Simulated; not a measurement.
# Ba2CuBrCl2, a composed functional: a self-consistent calculation at fixed positions

Program: an electronic-structure code (development build), plane waves with its own PAW datasets. The cell is a known structure type with other elements put in, then strained and with its atoms displaced. It was generated, and needn't be a real material.

## Input

Lengths are in Å, energies in eV and positions fractional. Keys for the starting density, mixing and convergence are left out.

```yaml
crystal:
  lattice:
    - [4.757946, 0.055263, -0.045701]
    - [-2.331114, 4.063933, -0.014972]
    - [-2.467699, 1.236189, 11.026415]
  atoms:
    - { symbol: Ba, position: [0.745984, 0.240719, 0.243316] }
    - { symbol: Ba, position: [0.209863, 0.759817, 0.761703] }
    - { symbol: Cu, position: [0.559967, 0.555243, 0.512994], spin: 1.0 }
    - { symbol: Br, position: [0.066378, 0.060938, 0.981162] }
    - { symbol: Cl, position: [0.433297, 0.561726, 0.320535] }
    - { symbol: Cl, position: [0.499572, 0.395504, 0.672073] }
kpoints:
  mp_grid: { grid: [3, 3, 1], shift: [0, 0, 0] }
magnetization:
  spin_polarized: true
scf:
  occupations: { method: fermi_dirac }
hamiltonian:
  pseudopotentials: { kind: paw }
  xc: { preset: r2scan0, exx: 0.071 }
total_charge: -1
basis:
  ecutwfc: 500
```

## Result

The hybrid ran on the mesh above. Its free energy and density were then corrected to a 5×5×2 mesh, by adding the change that an r2SCAN run showed between the two meshes.

- Free energy: -23518.7676 eV per cell, -3919.7946 eV per atom (its zero depends on the PAW datasets)
- Valence electrons: 61
- k-points at the start of the run: 5
- Spin: collinear
- Total spin moment of the cell: about 1.0 μB

Electrons near each atom are the smooth valence density's integral over a sphere (radii in Å: Ba 1.40, Cu 1.40, Br 1.40, Cl 1.28). The spheres may overlap, only waves up to 11 Å⁻¹ are summed, and the values aren't ionic charges. The spin moments are the program's own, from other spheres that don't overlap.

| Atom | Electrons | Spin moment, μB |
|---|---|---|
| Ba 1 | 7.43 | 0.10 |
| Ba 2 | 7.44 | 0.03 |
| Cu 3 | 19.25 | 0.00 |
| Br 4 | 6.10 | 0.03 |
| Cl 5 | 6.46 | 0.01 |
| Cl 6 | 6.82 | 0.01 |

Long-wave Fourier components of the smooth valence density, as its integral over the cell times exp(-iG·r), in electrons:

| h k l | d, Å | Re | Im |
|---|---|---|---|
| 0 0 1 | 11.013 | -17.0 | 2.11 |
| 0 0 2 | 5.507 | 2.15 | -1.46 |
| 1 0 0 | 4.108 | -18.9 | 2.36 |
| 0 1 0 | 4.068 | -18.6 | 2.81 |
| 1 0 -1 | 4.053 | 14.9 | -7.47 |
| 1 -1 -1 | 4.044 | -23.0 | -2.31 |
| 0 1 1 | 3.954 | 16.4 | -6.49 |
| 1 -1 0 | 3.946 | 17.5 | -1.57 |
| 0 1 -1 | 3.692 | 27.4 | -5.96 |
| 1 0 1 | 3.673 | 29.2 | -6.57 |
| 0 0 3 | 3.671 | -4.66 | 6.04 |
| 1 -1 -2 | 3.662 | 28.9 | 2.65 |
| 1 0 -2 | 3.558 | -10.6 | 1.33 |
| 1 -1 1 | 3.455 | -8.47 | 2.36 |

This state isn't known to be the ground state.
